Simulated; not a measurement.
# UCu2Si2, PBE +U: a self-consistent calculation at fixed positions

Program: an electronic-structure code (development build), plane waves with its own PAW datasets. The cell is a known structure type with other elements put in, at an estimated volume. It was generated, and needn't be a real material.

## Input

Lengths are in Å, energies in eV and positions fractional. Keys for the starting density, mixing and convergence are left out.

```yaml
crystal:
  lattice:
    - [0.0, 4.06280213, 0.0]
    - [4.06280213, 0.0, 0.0]
    - [2.03140157, 2.03140157, -5.07992203]
  atoms:
    - { symbol: U, position: [0.0, 0.0, 0.0], spin: 2.0 }
    - { symbol: Cu, position: [0.75, 0.25, 0.5], spin: 1.0 }
    - { symbol: Cu, position: [0.25, 0.75, 0.5], spin: 1.0 }
    - { symbol: Si, position: [0.383, 0.383, 0.234] }
    - { symbol: Si, position: [0.617, 0.617, 0.766] }
kpoints:
  mp_grid: { grid: [5, 5, 4], shift: [0.5, 0.5, 0.5] }
magnetization:
  spin_polarized: true
scf:
  occupations: { method: fermi_dirac }
hamiltonian:
  pseudopotentials: { kind: paw }
  xc: pbe
  hubbard:
    projectors: atomic
    sites:
      - { species: Cu, l: d, u_eff: 6.64 }
      - { species: U, l: f, u_eff: 5.21 }
basis:
  ecutwfc: 420
```

## Result

- Free energy: -28611.3633 eV per cell, -5722.2727 eV per atom (its zero depends on the PAW datasets)
- Energy extrapolated to zero smearing: -28611.3453 eV per cell
- Valence electrons: 60
- k-points at the start of the run: 30
- Spin: collinear
- Total spin moment of the cell: about 3.0 μB

Electrons near each atom are the smooth valence density's integral over a sphere (radii in Å: U 1.40, Cu 1.40, Si 1.40). The spheres may overlap, only waves up to 11 Å⁻¹ are summed, and the values aren't ionic charges. The spin moments are the program's own, from other spheres that don't overlap.

| Atom | Electrons | Spin moment, μB |
|---|---|---|
| U 1 | 10.96 | 2.71 |
| Cu 2 | 18.76 | 0.00 |
| Cu 3 | 18.76 | 0.00 |
| Si 4 | 3.59 | -0.02 |
| Si 5 | 3.59 | -0.02 |

Long-wave Fourier components of the smooth valence density, as the integral over the cell of the density times exp(-iG·r), in electrons:

| h k l | d, Å | Re | Im |
|---|---|---|---|
| 0 0 1 | 5.080 | -24.0 | 0.00 |
| 0 1 0 | 3.772 | 4.87 | 0.00 |
| 0 1 1 | 3.772 | 4.87 | 0.00 |
| 1 0 0 | 3.772 | 4.87 | 0.00 |
| 1 0 1 | 3.772 | 4.87 | 0.00 |
| 1 1 1 | 2.873 | -21.7 | 0.00 |
| 1 -1 0 | 2.873 | -21.6 | 0.00 |
| 0 1 2 | 2.601 | 5.04 | 0.00 |
| 0 1 -1 | 2.601 | 5.04 | 0.00 |
| 1 0 2 | 2.601 | 5.04 | 0.00 |
| 1 0 -1 | 2.601 | 5.04 | 0.00 |
| 0 0 2 | 2.540 | 29.7 | 0.00 |
| 1 1 0 | 2.501 | 30.6 | 0.00 |
| 1 1 2 | 2.501 | 30.6 | 0.00 |

This state isn't known to be the ground state. An open f shell has many self-consistent states, and a run often ends in a higher one.
